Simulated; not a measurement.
# O6ReTbTm2, r2SCAN: a self-consistent calculation at fixed positions

Program: an electronic-structure code (development build), plane waves with its own PAW datasets. The cell is a known structure type with other elements put in, at an estimated volume. It was generated, and needn't be a real material.

## Input

Lengths are in Å, energies in eV and positions fractional. Keys for the starting density, mixing and convergence are left out.

```yaml
crystal:
  lattice:
    - [0.0, 3.93539, 3.93539]
    - [3.93539, 0.0, 3.93539]
    - [3.93539, 3.93539, 0.0]
  atoms:
    - { symbol: O, position: [0.75, 0.25, 0.25] }
    - { symbol: O, position: [0.25, 0.75, 0.25] }
    - { symbol: O, position: [0.25, 0.75, 0.75] }
    - { symbol: O, position: [0.75, 0.25, 0.75] }
    - { symbol: O, position: [0.25, 0.25, 0.75] }
    - { symbol: O, position: [0.75, 0.75, 0.25] }
    - { symbol: Re, position: [0.0, 0.0, 0.0] }
    - { symbol: Tb, position: [0.5, 0.5, 0.5] }
    - { symbol: Tm, position: [0.25, 0.25, 0.25] }
    - { symbol: Tm, position: [0.75, 0.75, 0.75] }
kpoints:
  mp_grid: { grid: [4, 4, 4], shift: [0.0, 0.0, 0.0] }
magnetization:
  spin_polarized: false
scf:
  occupations: { method: fermi_dirac, width: 0.032 }
  lower_state_search: standard
hamiltonian:
  pseudopotentials: { kind: paw }
  xc: r2scan
basis:
  ecutwfc: 500
```

## Result

- Free energy: -50094.8808 eV per cell, -5009.4881 eV per atom (its zero depends on the PAW datasets)
- Energy extrapolated to zero smearing: -50094.8230 eV per cell
- Valence electrons: 116
- k-points at the start of the run: 36 (the crystal's symmetry wasn't imposed)
- Spin: not polarised

Electrons near each atom are the smooth valence density's integral over a sphere (radii in Å: O 0.95, Re 1.40, Tb 1.40, Tm 1.40). The spheres may overlap, only waves up to 11 Å⁻¹ are summed, and the values aren't ionic charges.

| Atom | Electrons |
|---|---|
| O 1 | 5.85 |
| O 2 | 5.85 |
| O 3 | 5.85 |
| O 4 | 5.85 |
| O 5 | 5.85 |
| O 6 | 5.85 |
| Re 7 | 14.47 |
| Tb 8 | 18.44 |
| Tm 9 | 20.74 |
| Tm 10 | 20.74 |

Long-wave Fourier components of the smooth valence density, as its integral over the cell times exp(-iG·r), in electrons:

| h k l | d, Å | Re | Im |
|---|---|---|---|
| 0 0 1 | 4.544 | -3.80 | 0.00 |
| 0 1 0 | 4.544 | -3.80 | 0.00 |
| 1 0 0 | 4.544 | -3.80 | 0.00 |
| 1 1 1 | 4.544 | -3.80 | 0.00 |
| 0 1 1 | 3.935 | -1.54 | 0.00 |
| 1 0 1 | 3.935 | -1.54 | 0.00 |
| 1 1 0 | 3.935 | -1.54 | 0.00 |
| 0 1 -1 | 2.783 | 40.1 | 0.00 |
| 1 0 -1 | 2.783 | 40.1 | 0.00 |
| 1 1 2 | 2.783 | 40.1 | 0.00 |
| 1 2 1 | 2.783 | 40.1 | 0.00 |
| 1 -1 0 | 2.783 | 40.1 | 0.00 |
| 2 1 1 | 2.783 | 40.1 | 0.00 |
| 1 2 2 | 2.373 | -3.29 | 0.00 |

This state isn't known to be the ground state.
